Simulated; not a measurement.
# Ba2H2I2, r2SCANh: a self-consistent calculation at fixed positions

Program: an electronic-structure code (development build), plane waves with its own PAW datasets. The cell is strained, with displaced atoms. It was generated, and needn't be a real material.

## Input

Lengths are in Å, energies in eV and positions fractional. Keys for the starting density, mixing and convergence are left out.

```yaml
crystal:
  lattice:
    - [4.785188, -0.008616, -0.04925]
    - [-0.008616, 4.834303, -0.012922]
    - [-0.08025, -0.021056, 7.8868]
  atoms:
    - { symbol: Ba, position: [0.007503, 0.489922, 0.193034] }
    - { symbol: Ba, position: [0.520084, 0.007331, 0.80605] }
    - { symbol: H, position: [0.001658, 0.006258, 0.002271] }
    - { symbol: H, position: [0.504868, 0.4857, 0.007874] }
    - { symbol: I, position: [0.995744, 0.515054, 0.680667] }
    - { symbol: I, position: [0.496697, 0.97625, 0.325158] }
kpoints:
  mp_grid: { grid: [2, 2, 1], shift: [0, 0, 0] }
magnetization:
  spin_polarized: false
scf:
  occupations: { method: fermi_dirac }
hamiltonian:
  pseudopotentials: { kind: paw }
  xc: r2scanh
basis:
  ecutwfc: 500
```

## Result

The hybrid ran on the mesh above. Its free energy and density were then corrected to a 4×4×3 mesh, by adding the change that an r2SCAN run showed between the two meshes.

- Free energy: -27025.6598 eV per cell, -4504.2766 eV per atom (its zero depends on the PAW datasets)
- Valence electrons: 56
- k-points at the start of the run: 4
- Spin: not polarised

Electrons near each atom are the smooth valence density's integral over a sphere (radii in Å: Ba 1.40, H 0.66, I 1.40). The spheres may overlap, only waves up to 11 Å⁻¹ are summed, and the values aren't ionic charges.

| Atom | Electrons |
|---|---|
| Ba 1 | 7.30 |
| Ba 2 | 7.30 |
| H 3 | 0.62 |
| H 4 | 0.62 |
| I 5 | 15.17 |
| I 6 | 15.16 |

Long-wave Fourier components of the smooth valence density, as its integral over the cell times exp(-iG·r), in electrons:

| h k l | d, Å | Re | Im |
|---|---|---|---|
| 0 0 1 | 7.886 | -5.89 | 0.19 |
| 0 1 0 | 4.834 | -0.08 | 2.53 |
| 1 0 0 | 4.784 | 0.04 | 0.59 |
| 0 1 -1 | 4.131 | -0.91 | 11.0 |
| 1 0 -1 | 4.128 | 1.88 | -12.8 |
| 0 1 1 | 4.112 | 0.10 | -14.4 |
| 1 0 1 | 4.054 | -0.93 | 13.1 |
| 0 0 2 | 3.943 | -20.9 | 0.39 |
| 1 -1 0 | 3.407 | -28.8 | 0.79 |
| 1 1 0 | 3.394 | -28.6 | -0.48 |
| 1 -1 -1 | 3.140 | 5.90 | 0.34 |
| 1 1 -1 | 3.139 | 11.2 | 1.01 |
| 1 -1 1 | 3.115 | 10.8 | -0.16 |
| 1 1 1 | 3.097 | 5.45 | 0.41 |

This state isn't known to be the ground state.
